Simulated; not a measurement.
# Si2CeCo, r2SCAN: a self-consistent calculation at fixed positions

Program: an electronic-structure code (development build), plane waves with its own PAW datasets. The cell is a crystal's, with a point defect. It was generated, and needn't be a real material.

## Input

Lengths are in Å, energies in eV and positions fractional. Keys for the starting density, mixing and convergence are left out.

```yaml
crystal:
  lattice:
    - [0.006886, 3.996605, 0.012877]
    - [3.975873, 0.006886, 0.00156]
    - [1.989453, 1.985844, -4.960214]
  atoms:
    - { symbol: Si, position: [0.401164, 0.360575, 0.235496] }
    - { symbol: Si, position: [0.623197, 0.659477, 0.754916] }
    - { symbol: Ce, position: [0.032308, 0.008683, 0.967151] }
    - { symbol: Co, position: [0.258594, 0.752683, 0.504859] }
kpoints:
  mp_grid: { grid: [5, 5, 4], shift: [0.0, 0.0, 0.0] }
magnetization:
  spin_polarized: false
scf:
  occupations: { method: tetrahedron }
  lower_state_search: standard
hamiltonian:
  pseudopotentials: { kind: paw }
  xc: r2scan
basis:
  ecutwfc: 500
```

## Result

- Free energy: -13000.2223 eV per cell, -3250.0556 eV per atom (its zero depends on the PAW datasets)
- Valence electrons: 37
- k-points at the start of the run: 51
- Spin: not polarised

Electrons near each atom are the smooth valence density's integral over a sphere (radii in Å: Si 1.40, Ce 1.40, Co 1.39). The spheres may overlap, only waves up to 11 Å⁻¹ are summed, and the values aren't ionic charges.

| Atom | Electrons |
|---|---|
| Si 1 | 3.39 |
| Si 2 | 3.51 |
| Ce 3 | 9.32 |
| Co 4 | 16.79 |

Long-wave Fourier components of the smooth valence density, as the integral over the cell of the density times exp(-iG·r), in electrons:

| h k l | d, Å | Re | Im |
|---|---|---|---|
| 0 0 1 | 4.967 | -6.84 | 2.17 |
| 1 0 0 | 3.716 | 2.56 | -14.9 |
| 1 0 1 | 3.700 | 4.88 | 13.9 |
| 0 1 0 | 3.692 | 4.29 | 13.7 |
| 0 1 1 | 3.690 | 2.40 | -12.8 |
| 1 1 1 | 2.824 | -6.52 | 0.88 |
| 1 -1 0 | 2.814 | -6.67 | -0.15 |
| 1 0 -1 | 2.558 | 3.85 | 10.0 |
| 0 1 -1 | 2.546 | 4.18 | -12.2 |
| 0 1 2 | 2.544 | 4.40 | 12.4 |
| 1 0 2 | 2.542 | 2.52 | -10.6 |
| 0 0 2 | 2.484 | 13.1 | 0.50 |
| 1 1 0 | 2.460 | 14.0 | -1.60 |
| 1 -1 -1 | 2.453 | 14.3 | -1.07 |

This state isn't known to be the ground state. Spin polarisation was switched off, and a magnetic state may lie much lower.
